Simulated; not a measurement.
# LaS2Rb, r2SCAN: a self-consistent calculation at fixed positions

Program: an electronic-structure code (development build), plane waves with its own PAW datasets. The cell is a known structure type with other elements put in, at an estimated volume. It was generated, and needn't be a real material.

## Input

Lengths are in Å, energies in eV and positions fractional. Keys for the starting density, mixing and convergence are left out.

```yaml
crystal:
  lattice:
    - [2.104691, 3.645429, 0.0]
    - [-2.104691, 3.645429, 0.0]
    - [0.0, -2.430286, 7.545978]
  atoms:
    - { symbol: La, position: [0.5, 0.5, 0.5] }
    - { symbol: S, position: [0.2334, 0.2334, 0.7002] }
    - { symbol: S, position: [0.7666, 0.7666, 0.2998] }
    - { symbol: Rb, position: [0.0, 0.0, 0.0] }
kpoints:
  mp_grid: { grid: [5, 5, 3], shift: [0.5, 0.5, 0.5] }
magnetization:
  spin_polarized: false
scf:
  occupations: { method: fermi_dirac }
  lower_state_search: "off"
hamiltonian:
  pseudopotentials: { kind: paw }
  xc: r2scan
basis:
  ecutwfc: 500
```

## Result

- Free energy: -11362.9561 eV per cell, -2840.7390 eV per atom (its zero depends on the PAW datasets)
- Energy extrapolated to zero smearing: -11362.9561 eV per cell
- Valence electrons: 32
- k-points at the start of the run: 24
- Spin: not polarised

Electrons near each atom are the smooth valence density's integral over a sphere (radii in Å: La 1.40, S 1.32, Rb 1.40). The spheres may overlap, only waves up to 11 Å⁻¹ are summed, and the values aren't ionic charges.

| Atom | Electrons |
|---|---|
| La 1 | 8.18 |
| S 2 | 5.42 |
| S 3 | 5.42 |
| Rb 4 | 7.49 |

Long-wave Fourier components of the smooth valence density, as its integral over the cell times exp(-iG·r), in electrons:

| h k l | d, Å | Re | Im |
|---|---|---|---|
| 0 0 1 | 7.546 | -4.69 | 0.00 |
| 0 0 2 | 3.773 | 4.77 | 0.00 |
| 1 0 0 | 3.599 | 0.70 | 0.00 |
| 0 1 0 | 3.599 | 0.70 | 0.00 |
| 1 1 -1 | 3.599 | 0.70 | 0.00 |
| 1 0 -1 | 3.470 | 3.28 | 0.00 |
| 0 1 -1 | 3.470 | 3.28 | 0.00 |
| 1 1 0 | 3.470 | 3.28 | 0.00 |
| 0 1 1 | 3.065 | 13.6 | 0.00 |
| 1 0 1 | 3.065 | 13.6 | 0.00 |
| 1 1 -2 | 3.065 | 13.6 | 0.00 |
| 0 1 -2 | 2.839 | 2.68 | 0.00 |
| 1 0 -2 | 2.839 | 2.68 | 0.00 |
| 1 1 1 | 2.839 | 2.68 | 0.00 |

This state isn't known to be the ground state.
